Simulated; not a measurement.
# AgSbLi2, PBE: a self-consistent calculation at fixed positions

Program: an electronic-structure code (development build), plane waves with its own PAW datasets. The cell is a known structure type with other elements put in, at an estimated volume, with no exact symmetry. It was generated, and needn't be a real material.

## Input

Lengths are in Å, energies in eV and positions fractional. Keys for the starting density, mixing and convergence are left out.

```yaml
crystal:
  lattice:
    - [0.05748817, 3.21430915, 3.21482809]
    - [3.30209824, 0.00584254, 3.26647372]
    - [3.25692755, 3.22078409, 0.05101323]
  atoms:
    - { symbol: Ag, position: [0.785653, 0.74822, 0.745279] }
    - { symbol: Sb, position: [0.002036, 0.955015, 0.020755] }
    - { symbol: Li, position: [0.236993, 0.27646, 0.221937] }
    - { symbol: Li, position: [0.543038, 0.41575, 0.539862] }
kpoints:
  mp_grid: { grid: [5, 5, 5], shift: [0.0, 0.0, 0.0] }
magnetization:
  spin_polarized: false
scf:
  occupations: { method: gaussian, width: 0.0788 }
  lower_state_search: "off"
hamiltonian:
  pseudopotentials: { kind: paw }
  xc: pbe
basis:
  ecutwfc: 420
```

## Result

- Free energy: -14485.8131 eV per cell, -3621.4533 eV per atom (its zero depends on the PAW datasets)
- Energy extrapolated to zero smearing: -14485.8129 eV per cell
- Valence electrons: 40
- k-points at the start of the run: 63
- Spin: not polarised

Electrons near each atom are the smooth valence density's integral over a sphere (radii in Å: Ag 1.40, Sb 1.40, Li 1.40). The spheres may overlap, only waves up to 11 Å⁻¹ are summed, and the values aren't ionic charges.

| Atom | Electrons |
|---|---|
| Ag 1 | 18.21 |
| Sb 2 | 13.30 |
| Li 3 | 2.83 |
| Li 4 | 2.73 |

Long-wave Fourier components of the smooth valence density, as the integral over the cell of the density times exp(-iG·r), in electrons:

| h k l | d, Å | Re | Im |
|---|---|---|---|
| 1 1 1 | 3.769 | 5.53 | -10.7 |
| 0 1 0 | 3.760 | 7.81 | 14.3 |
| 0 0 1 | 3.691 | 8.27 | 11.5 |
| 1 0 0 | 3.681 | 11.8 | 12.3 |
| 0 1 1 | 3.249 | -4.02 | 1.43 |
| 1 0 1 | 3.215 | -3.87 | -0.25 |
| 1 1 0 | 3.214 | -3.93 | 6.00 |
| 1 2 1 | 2.322 | 19.1 | 1.78 |
| 1 1 2 | 2.290 | 19.6 | -1.41 |
| 1 -1 0 | 2.281 | 18.6 | -4.99 |
| 0 1 -1 | 2.273 | 18.5 | 3.07 |
| 2 1 1 | 2.272 | 18.7 | -3.18 |
| 1 0 -1 | 2.250 | 19.1 | -1.84 |
| 1 2 2 | 1.975 | 5.38 | 7.85 |

This state isn't known to be the ground state.
